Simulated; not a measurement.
# Ru2As4, LDA +U with spin-orbit coupling: a self-consistent calculation at fixed positions

Program: an electronic-structure code (development build), plane waves with its own PAW datasets. The cell is a known structure type with other elements put in, at an estimated volume. It was generated, and needn't be a real material.

## Input

Lengths are in Å, energies in eV and positions fractional. Keys for the starting density, mixing and convergence are left out.

```yaml
crystal:
  lattice:
    - [5.28916459, 0.0, 0.0]
    - [0.0, 6.08984252, 0.0]
    - [0.0, 0.0, 2.96755167]
  atoms:
    - { symbol: Ru, position: [0.0, 0.0, 0.0], spin: 2, spin_axis: [1.0, 0.0, 0.0] }
    - { symbol: Ru, position: [0.5, 0.5, 0.5], spin: 2, spin_axis: [1.0, 0.0, 0.0] }
    - { symbol: As, position: [0.1617, 0.3727, 0.0] }
    - { symbol: As, position: [0.8383, 0.6273, 0.0] }
    - { symbol: As, position: [0.6617, 0.1273, 0.5] }
    - { symbol: As, position: [0.3383, 0.8727, 0.5] }
kpoints:
  mp_grid: { grid: [4, 3, 6], shift: [0.0, 0.0, 0.0] }
magnetization:
  noncollinear: true
  spin_orbit: true
scf:
  occupations: { method: cold, width: 0.0558 }
hamiltonian:
  pseudopotentials: { kind: paw_fr }
  xc: lda
  hubbard:
    projectors: all-electron-ortho-atomic
    sites: [{ species: Ru, l: d, u: 4.73, j: 0.47 }]
basis:
  ecutwfc: 420
```

## Result

- Free energy: -30609.8684 eV per cell, -5101.6447 eV per atom (its zero depends on the PAW datasets)
- Energy extrapolated to zero smearing: -30609.8684 eV per cell
- Valence electrons: 92
- k-points at the start of the run: 24
- Spin: spinor wavefunctions, with every site's spin moment under 0.01 μB

Electrons near each atom are the smooth valence density's integral over a sphere (radii in Å: Ru 1.40, As 1.40). The spheres may overlap, only waves up to 11 Å⁻¹ are summed, and the values aren't ionic charges.

| Atom | Electrons |
|---|---|
| Ru 1 | 15.65 |
| Ru 2 | 15.65 |
| As 3 | 14.43 |
| As 4 | 14.43 |
| As 5 | 14.43 |
| As 6 | 14.43 |

Eigenvalues of the Hubbard occupation matrices (spin and orbital together):

- Ru 1 4d: 0.57 0.57 0.67 0.67 0.71 0.71 0.92 0.92 0.92 0.92
- Ru 2 4d: 0.57 0.57 0.67 0.67 0.71 0.71 0.92 0.92 0.92 0.92

Long-wave Fourier components of the smooth valence density, as its integral over the cell times exp(-iG·r), in electrons:

| h k l | d, Å | Re | Im |
|---|---|---|---|
| 1 1 0 | 3.993 | 6.75 | 0.00 |
| 1 -1 0 | 3.993 | 6.75 | 0.00 |
| 0 2 0 | 3.045 | 18.4 | 0.00 |
| 0 1 1 | 2.668 | -8.50 | 0.00 |
| 0 1 -1 | 2.668 | -8.50 | 0.00 |
| 2 0 0 | 2.645 | 0.69 | 0.00 |
| 1 2 0 | 2.639 | 31.0 | 0.00 |
| 1 -2 0 | 2.639 | -31.0 | 0.00 |
| 1 0 1 | 2.588 | 35.9 | 0.00 |
| 1 0 -1 | 2.588 | 35.9 | 0.00 |
| 2 1 0 | 2.426 | -22.0 | 0.00 |
| 2 -1 0 | 2.426 | 22.0 | 0.00 |
| 1 1 1 | 2.382 | -20.6 | 0.00 |
| 1 1 -1 | 2.382 | -20.6 | 0.00 |

This state isn't known to be the ground state.
